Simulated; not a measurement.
# P4Sr4Li4, PBE: a self-consistent calculation at fixed positions

Program: an electronic-structure code (development build), plane waves with its own PAW datasets. The cell is a known structure type with other elements put in, then strained and with its atoms displaced. It was generated, and needn't be a real material.

## Input

Lengths are in Å, energies in eV and positions fractional. Keys for the starting density, mixing and convergence are left out.

```yaml
crystal:
  lattice:
    - [7.312355, 0.097021, 0.064117]
    - [0.057303, 4.186581, 0.005851]
    - [0.067426, 0.010417, 7.733599]
  atoms:
    - { symbol: P, position: [0.269404, 0.250323, 0.402614] }
    - { symbol: P, position: [0.22972, 0.751845, 0.906567] }
    - { symbol: P, position: [0.773627, 0.250799, 0.09487] }
    - { symbol: P, position: [0.723432, 0.752008, 0.591352] }
    - { symbol: Sr, position: [0.010298, 0.253122, 0.703701] }
    - { symbol: Sr, position: [0.488433, 0.74878, 0.210754] }
    - { symbol: Sr, position: [0.506129, 0.25164, 0.789284] }
    - { symbol: Sr, position: [0.990386, 0.748509, 0.296801] }
    - { symbol: Li, position: [0.153181, 0.244663, 0.081778] }
    - { symbol: Li, position: [0.34283, 0.755579, 0.567907] }
    - { symbol: Li, position: [0.657152, 0.256405, 0.427755] }
    - { symbol: Li, position: [0.848953, 0.742539, 0.92403] }
kpoints:
  mp_grid: { grid: [3, 4, 3], shift: [0.5, 0.0, 0.0] }
magnetization:
  spin_polarized: false
scf:
  occupations: { method: fermi_dirac }
  lower_state_search: "off"
hamiltonian:
  pseudopotentials: { kind: paw }
  xc: pbe
basis:
  ecutwfc: 420
```

## Result

- Free energy: -18029.7598 eV per cell, -1502.4800 eV per atom (its zero depends on the PAW datasets)
- Energy extrapolated to zero smearing: -18029.7596 eV per cell
- Valence electrons: 72
- k-points at the start of the run: 19
- Spin: not polarised

Electrons near each atom are the smooth valence density's integral over a sphere (radii in Å: P 1.39, Sr 1.40, Li 1.40). The spheres may overlap, only waves up to 11 Å⁻¹ are summed, and the values aren't ionic charges.

| Atom | Electrons |
|---|---|
| P 1 | 4.58 |
| P 2 | 4.54 |
| P 3 | 4.53 |
| P 4 | 4.56 |
| Sr 5 | 8.13 |
| Sr 6 | 8.13 |
| Sr 7 | 8.13 |
| Sr 8 | 8.14 |
| Li 9 | 2.90 |
| Li 10 | 2.91 |
| Li 11 | 2.92 |
| Li 12 | 2.88 |

Long-wave Fourier components of the smooth valence density, as the integral over the cell of the density times exp(-iG·r), in electrons:

| h k l | d, Å | Re | Im |
|---|---|---|---|
| 0 0 1 | 7.733 | -0.86 | -0.33 |
| 1 0 0 | 7.309 | 0.08 | -0.38 |
| 1 0 1 | 5.359 | -1.23 | -0.25 |
| 1 0 -1 | 5.266 | -1.09 | 0.04 |
| 0 1 0 | 4.185 | -0.29 | 0.00 |
| 0 0 2 | 3.866 | -11.1 | 0.10 |
| 0 1 1 | 3.684 | 12.3 | -0.09 |
| 0 1 -1 | 3.677 | -12.3 | -0.02 |
| 1 1 0 | 3.675 | -0.09 | -0.42 |
| 2 0 0 | 3.655 | 9.22 | 0.23 |
| 1 -1 0 | 3.591 | -0.06 | -0.13 |
| 1 0 2 | 3.443 | 3.49 | 0.33 |
| 1 0 -2 | 3.393 | -2.57 | 0.32 |
| 1 1 1 | 3.333 | 1.92 | -0.19 |

This state isn't known to be the ground state.
